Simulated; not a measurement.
# ZrNi5, PBE: a self-consistent calculation at fixed positions

Program: an electronic-structure code (development build), plane waves with its own PAW datasets. The cell is a known structure type with other elements put in, then strained and with its atoms displaced. It was generated, and needn't be a real material.

## Input

Lengths are in Å, energies in eV and positions fractional. Keys for the starting density, mixing and convergence are left out.

```yaml
crystal:
  lattice:
    - [2.401799, 4.001137, -0.045215]
    - [-2.314069, 3.950486, -0.048781]
    - [0.002828, -0.043048, 3.64424]
  atoms:
    - { symbol: Zr, position: [0.996455, 0.008779, 0.010423] }
    - { symbol: Ni, position: [0.494226, 0.503079, 0.528492] }
    - { symbol: Ni, position: [0.497735, 0.979406, 0.51267] }
    - { symbol: Ni, position: [0.987045, 0.491727, 0.477529] }
    - { symbol: Ni, position: [0.316127, 0.381878, 0.993093] }
    - { symbol: Ni, position: [0.669292, 0.682733, 0.001371] }
kpoints:
  mp_grid: { grid: [5, 5, 5], shift: [0.0, 0.5, 0.0] }
magnetization:
  spin_polarized: false
scf:
  occupations: { method: fermi_dirac, width: 0.0347 }
  lower_state_search: "off"
hamiltonian:
  pseudopotentials: { kind: paw }
  xc: pbe
basis:
  ecutwfc: 420
```

## Result

- Free energy: -33382.6710 eV per cell, -5563.7785 eV per atom (its zero depends on the PAW datasets)
- Energy extrapolated to zero smearing: -33382.6561 eV per cell
- Valence electrons: 102
- k-points at the start of the run: 63
- Spin: not polarised

Electrons near each atom are the smooth valence density's integral over a sphere (radii in Å: Zr 1.40, Ni 1.38). The spheres may overlap, only waves up to 11 Å⁻¹ are summed, and the values aren't ionic charges.

| Atom | Electrons |
|---|---|
| Zr 1 | 10.12 |
| Ni 2 | 18.59 |
| Ni 3 | 18.46 |
| Ni 4 | 18.44 |
| Ni 5 | 18.49 |
| Ni 6 | 18.62 |

Long-wave Fourier components of the smooth valence density, as its integral over the cell times exp(-iG·r), in electrons:

| h k l | d, Å | Re | Im |
|---|---|---|---|
| 1 0 0 | 4.095 | -21.1 | 0.02 |
| 0 1 0 | 4.017 | -25.1 | 4.65 |
| 1 1 0 | 3.974 | -21.2 | -1.99 |
| 0 0 1 | 3.643 | -7.11 | 1.77 |
| 1 0 -1 | 2.736 | 5.74 | 4.89 |
| 1 1 -1 | 2.718 | 6.81 | 2.41 |
| 0 1 -1 | 2.717 | 2.89 | 1.71 |
| 1 0 1 | 2.708 | 7.39 | -6.46 |
| 0 1 1 | 2.681 | 3.18 | 1.36 |
| 1 1 1 | 2.655 | 5.10 | 7.60 |
| 1 -1 0 | 2.357 | 15.0 | 7.76 |
| 2 1 0 | 2.332 | 15.8 | -3.95 |
| 1 2 0 | 2.289 | 14.0 | -9.42 |
| 2 0 0 | 2.047 | 22.2 | 1.77 |

This state isn't known to be the ground state.
